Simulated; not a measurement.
# Th2Br8, r2SCAN: a self-consistent calculation at fixed positions

Program: an electronic-structure code (development build), plane waves with its own PAW datasets. The cell matches entry 4031208 of the Crystallography Open Database, at 1.012 times its volume per atom.

## Input

Lengths are in Å, energies in eV and positions fractional. Keys for the starting density, mixing and convergence are left out.

```yaml
crystal:
  lattice:
    - [-4.482483, 4.482483, 3.996642]
    - [4.482483, -4.482483, 3.996642]
    - [4.482483, 4.482483, -3.996642]
  atoms:
    - { symbol: Th, position: [0.125, 0.875, 0.25] }
    - { symbol: Th, position: [0.875, 0.125, 0.75] }
    - { symbol: Br, position: [0.357, 0.796, 0.561] }
    - { symbol: Br, position: [0.796, 0.735, 0.439] }
    - { symbol: Br, position: [0.735, 0.796, 0.939] }
    - { symbol: Br, position: [0.796, 0.357, 0.061] }
    - { symbol: Br, position: [0.643, 0.204, 0.439] }
    - { symbol: Br, position: [0.204, 0.643, 0.939] }
    - { symbol: Br, position: [0.265, 0.204, 0.061] }
    - { symbol: Br, position: [0.204, 0.265, 0.561] }
kpoints:
  mp_grid: { grid: [3, 3, 3], shift: [0.0, 0.0, 0.0] }
magnetization:
  spin_polarized: false
scf:
  occupations: { method: fermi_dirac }
  lower_state_search: "off"
hamiltonian:
  pseudopotentials: { kind: paw }
  xc: r2scan
basis:
  ecutwfc: 500
```

## Result

- Free energy: -48851.7616 eV per cell, -4885.1762 eV per atom (its zero depends on the PAW datasets)
- Energy extrapolated to zero smearing: -48851.7616 eV per cell
- Valence electrons: 80
- k-points at the start of the run: 6
- Spin: not polarised

Electrons near each atom are the smooth valence density's integral over a sphere (radii in Å: Th 1.40, Br 1.40). The spheres may overlap, only waves up to 11 Å⁻¹ are summed, and the values aren't ionic charges.

| Atom | Electrons |
|---|---|
| Th 1 | 8.39 |
| Th 2 | 8.39 |
| Br 3 | 6.15 |
| Br 4 | 6.15 |
| Br 5 | 6.15 |
| Br 6 | 6.15 |
| Br 7 | 6.15 |
| Br 8 | 6.15 |
| Br 9 | 6.15 |
| Br 10 | 6.15 |

Long-wave Fourier components of the smooth valence density, as its integral over the cell times exp(-iG·r), in electrons:

| h k l | d, Å | Re | Im |
|---|---|---|---|
| 0 1 0 | 5.966 | 10.3 | 0.00 |
| 0 1 -1 | 5.966 | -10.3 | 0.00 |
| 1 0 0 | 5.966 | 10.3 | 0.00 |
| 1 0 -1 | 5.966 | 10.3 | 0.00 |
| 1 -1 1 | 4.482 | -18.4 | 0.00 |
| 1 -1 -1 | 4.482 | 18.4 | 0.00 |
| 1 -2 0 | 3.584 | 1.36 | 0.00 |
| 0 1 1 | 3.584 | -1.36 | 0.00 |
| 0 1 -2 | 3.584 | 1.36 | 0.00 |
| 1 0 1 | 3.584 | 1.36 | 0.00 |
| 1 0 -2 | 3.584 | 1.36 | 0.00 |
| 1 -2 1 | 3.584 | 1.36 | 0.00 |
| 2 -1 0 | 3.584 | 1.36 | 0.00 |
| 2 -1 -1 | 3.584 | -1.36 | 0.00 |

This state isn't known to be the ground state.
